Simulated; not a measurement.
# Os2LuSi2, PBE: a self-consistent calculation at fixed positions

Program: an electronic-structure code (development build), plane waves with its own PAW datasets. The cell is strained, with displaced atoms. It was generated, and needn't be a real material.

## Input

Lengths are in Å, energies in eV and positions fractional. Keys for the starting density, mixing and convergence are left out.

```yaml
crystal:
  lattice:
    - [0.043253, 3.973546, -0.071806]
    - [3.95931, 0.043253, 0.030161]
    - [1.966238, 2.091831, -4.735452]
  atoms:
    - { symbol: Os, position: [0.726875, 0.240542, 0.489484] }
    - { symbol: Os, position: [0.231668, 0.76385, 0.44676] }
    - { symbol: Lu, position: [0.05267, 0.048251, 0.952756] }
    - { symbol: Si, position: [0.382358, 0.350721, 0.229136] }
    - { symbol: Si, position: [0.634598, 0.595894, 0.730669] }
kpoints:
  mp_grid: { grid: [5, 5, 4], shift: [0.5, 0.0, 0.5] }
magnetization:
  spin_polarized: false
scf:
  occupations: { method: gaussian, width: 0.0859 }
  lower_state_search: "off"
hamiltonian:
  pseudopotentials: { kind: paw }
  xc: pbe
basis:
  ecutwfc: 420
```

## Result

- Free energy: -38774.6952 eV per cell, -7754.9390 eV per atom (its zero depends on the PAW datasets)
- Energy extrapolated to zero smearing: -38774.6887 eV per cell
- Valence electrons: 65
- k-points at the start of the run: 50
- Spin: not polarised

Electrons near each atom are the smooth valence density's integral over a sphere (radii in Å: Os 1.40, Lu 1.40, Si 1.40). The spheres may overlap, only waves up to 11 Å⁻¹ are summed, and the values aren't ionic charges.

| Atom | Electrons |
|---|---|
| Os 1 | 15.52 |
| Os 2 | 15.54 |
| Lu 3 | 23.07 |
| Si 4 | 4.77 |
| Si 5 | 4.65 |

Long-wave Fourier components of the smooth valence density, as its integral over the cell times exp(-iG·r), in electrons:

| h k l | d, Å | Re | Im |
|---|---|---|---|
| 0 0 1 | 4.712 | -4.45 | 1.16 |
| 1 0 1 | 3.707 | 14.1 | -1.73 |
| 0 1 0 | 3.670 | 17.4 | -6.18 |
| 0 1 1 | 3.629 | 18.0 | -0.60 |
| 1 0 0 | 3.613 | 15.2 | -6.12 |
| 1 1 1 | 2.835 | 1.19 | -10.5 |
| 1 -1 0 | 2.773 | 1.53 | -3.36 |
| 1 0 2 | 2.508 | 18.8 | 6.03 |
| 0 1 -1 | 2.479 | 10.4 | -7.85 |
| 1 1 2 | 2.445 | 27.1 | 6.28 |
| 0 1 2 | 2.442 | 12.5 | 3.59 |
| 1 -1 1 | 2.428 | 27.4 | 8.66 |
| 1 0 -1 | 2.422 | 14.8 | -8.99 |
| 1 1 0 | 2.414 | 25.7 | -7.14 |

This state isn't known to be the ground state.
